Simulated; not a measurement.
# V2O4, r2SCAN: a self-consistent calculation at fixed positions

Program: an electronic-structure code (development build), plane waves with its own PAW datasets. The cell is a known structure type with other elements put in, at an estimated volume. It was generated, and needn't be a real material.

## Input

Lengths are in Å, energies in eV and positions fractional. Keys for the starting density, mixing and convergence are left out.

```yaml
crystal:
  lattice:
    - [4.56994689, 0.0, 0.0]
    - [0.0, 4.56994689, 0.0]
    - [0.0, 0.0, 3.00406225]
  atoms:
    - { symbol: V, position: [0.0, 0.0, 0.0], spin: 1.0 }
    - { symbol: V, position: [0.5, 0.5, 0.5], spin: 1.0 }
    - { symbol: O, position: [0.304, 0.304, 0.0] }
    - { symbol: O, position: [0.696, 0.696, 0.0] }
    - { symbol: O, position: [0.804, 0.196, 0.5] }
    - { symbol: O, position: [0.196, 0.804, 0.5] }
kpoints:
  mp_grid: { grid: [4, 4, 6], shift: [0.0, 0.0, 0.0] }
magnetization:
  spin_polarized: true
scf:
  occupations: { method: fermi_dirac }
hamiltonian:
  pseudopotentials: { kind: paw }
  xc: r2scan
basis:
  ecutwfc: 500
```

## Result

- Free energy: -8113.5213 eV per cell, -1352.2536 eV per atom (its zero depends on the PAW datasets)
- Energy extrapolated to zero smearing: -8113.4558 eV per cell
- Valence electrons: 50
- k-points at the start of the run: 24
- Spin: collinear
- Total spin moment of the cell: about 2.0 μB

Electrons near each atom are the smooth valence density's integral over a sphere (radii in Å: V 1.40, O 0.95). The spheres may overlap, only waves up to 11 Å⁻¹ are summed, and the values aren't ionic charges. The spin moments are the program's own, from other spheres that don't overlap.

| Atom | Electrons | Spin moment, μB |
|---|---|---|
| V 1 | 12.94 | 0.94 |
| V 2 | 12.94 | 0.94 |
| O 3 | 5.73 | -0.09 |
| O 4 | 5.73 | -0.09 |
| O 5 | 5.73 | -0.09 |
| O 6 | 5.73 | -0.09 |

Long-wave Fourier components of the smooth valence density, as its integral over the cell times exp(-iG·r), in electrons:

| h k l | d, Å | Re | Im |
|---|---|---|---|
| 1 1 0 | 3.231 | 19.1 | 0.00 |
| 1 -1 0 | 3.231 | 19.1 | 0.00 |
| 0 1 1 | 2.510 | 8.94 | 0.00 |
| 0 1 -1 | 2.510 | 8.94 | 0.00 |
| 1 0 1 | 2.510 | 8.94 | 0.00 |
| 1 0 -1 | 2.510 | 8.94 | 0.00 |
| 0 2 0 | 2.285 | 1.99 | 0.00 |
| 2 0 0 | 2.285 | 1.99 | 0.00 |
| 1 1 1 | 2.200 | -12.1 | 0.00 |
| 1 1 -1 | 2.200 | -12.1 | 0.00 |
| 1 -1 1 | 2.200 | 12.1 | 0.00 |
| 1 -1 -1 | 2.200 | 12.1 | 0.00 |
| 1 2 0 | 2.044 | 7.50 | 0.00 |
| 1 -2 0 | 2.044 | -7.50 | 0.00 |

This state isn't known to be the ground state.
